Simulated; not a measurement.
# Ag4Na2, r2SCAN: a self-consistent calculation at fixed positions

Program: an electronic-structure code (development build), plane waves with its own PAW datasets. The cell matches entry 1509675 of the Crystallography Open Database, at 1.002 times its volume per atom.

## Input

Lengths are in Å, energies in eV and positions fractional. Keys for the starting density, mixing and convergence are left out.

```yaml
crystal:
  lattice:
    - [0.0, 3.96462862, 3.96462862]
    - [3.96462862, 0.0, 3.96462862]
    - [3.96462862, 3.96462862, 0.0]
  atoms:
    - { symbol: Ag, position: [0.625, 0.625, 0.625] }
    - { symbol: Ag, position: [0.125, 0.625, 0.625] }
    - { symbol: Ag, position: [0.625, 0.625, 0.125] }
    - { symbol: Ag, position: [0.625, 0.125, 0.625] }
    - { symbol: Na, position: [0.0, 0.0, 0.0] }
    - { symbol: Na, position: [0.25, 0.25, 0.25] }
kpoints:
  mp_grid: { grid: [4, 4, 4], shift: [0.0, 0.0, 0.0] }
magnetization:
  spin_polarized: false
scf:
  occupations: { method: fermi_dirac }
  lower_state_search: "off"
hamiltonian:
  pseudopotentials: { kind: paw }
  xc: r2scan
basis:
  ecutwfc: 500
```

## Result

- Free energy: -33393.4875 eV per cell, -5565.5813 eV per atom (its zero depends on the PAW datasets)
- Energy extrapolated to zero smearing: -33393.4438 eV per cell
- Valence electrons: 94
- k-points at the start of the run: 8
- Spin: not polarised

Electrons near each atom are the smooth valence density's integral over a sphere (radii in Å: Ag 1.40, Na 1.40). The spheres may overlap, only waves up to 11 Å⁻¹ are summed, and the values aren't ionic charges.

| Atom | Electrons |
|---|---|
| Ag 1 | 18.11 |
| Ag 2 | 18.11 |
| Ag 3 | 18.11 |
| Ag 4 | 18.11 |
| Na 5 | 8.27 |
| Na 6 | 8.27 |

Long-wave Fourier components of the smooth valence density, as its integral over the cell times exp(-iG·r), in electrons:

| h k l | d, Å | Re | Im |
|---|---|---|---|
| 0 0 1 | 4.578 | -14.7 | 14.7 |
| 0 1 0 | 4.578 | -14.7 | 14.7 |
| 1 0 0 | 4.578 | -14.7 | 14.7 |
| 1 1 1 | 4.578 | -14.7 | -14.7 |
| 0 1 -1 | 2.803 | 12.9 | 0.00 |
| 1 0 -1 | 2.803 | 12.9 | 0.00 |
| 1 1 2 | 2.803 | 12.9 | 0.00 |
| 1 2 1 | 2.803 | 12.9 | 0.00 |
| 1 -1 0 | 2.803 | 12.9 | 0.00 |
| 2 1 1 | 2.803 | 12.9 | 0.00 |
| 0 1 2 | 2.391 | 20.6 | 20.6 |
| 0 2 1 | 2.391 | 20.6 | 20.6 |
| 1 0 2 | 2.391 | 20.6 | 20.6 |
| 1 1 -1 | 2.391 | 20.6 | -20.6 |

This state isn't known to be the ground state.
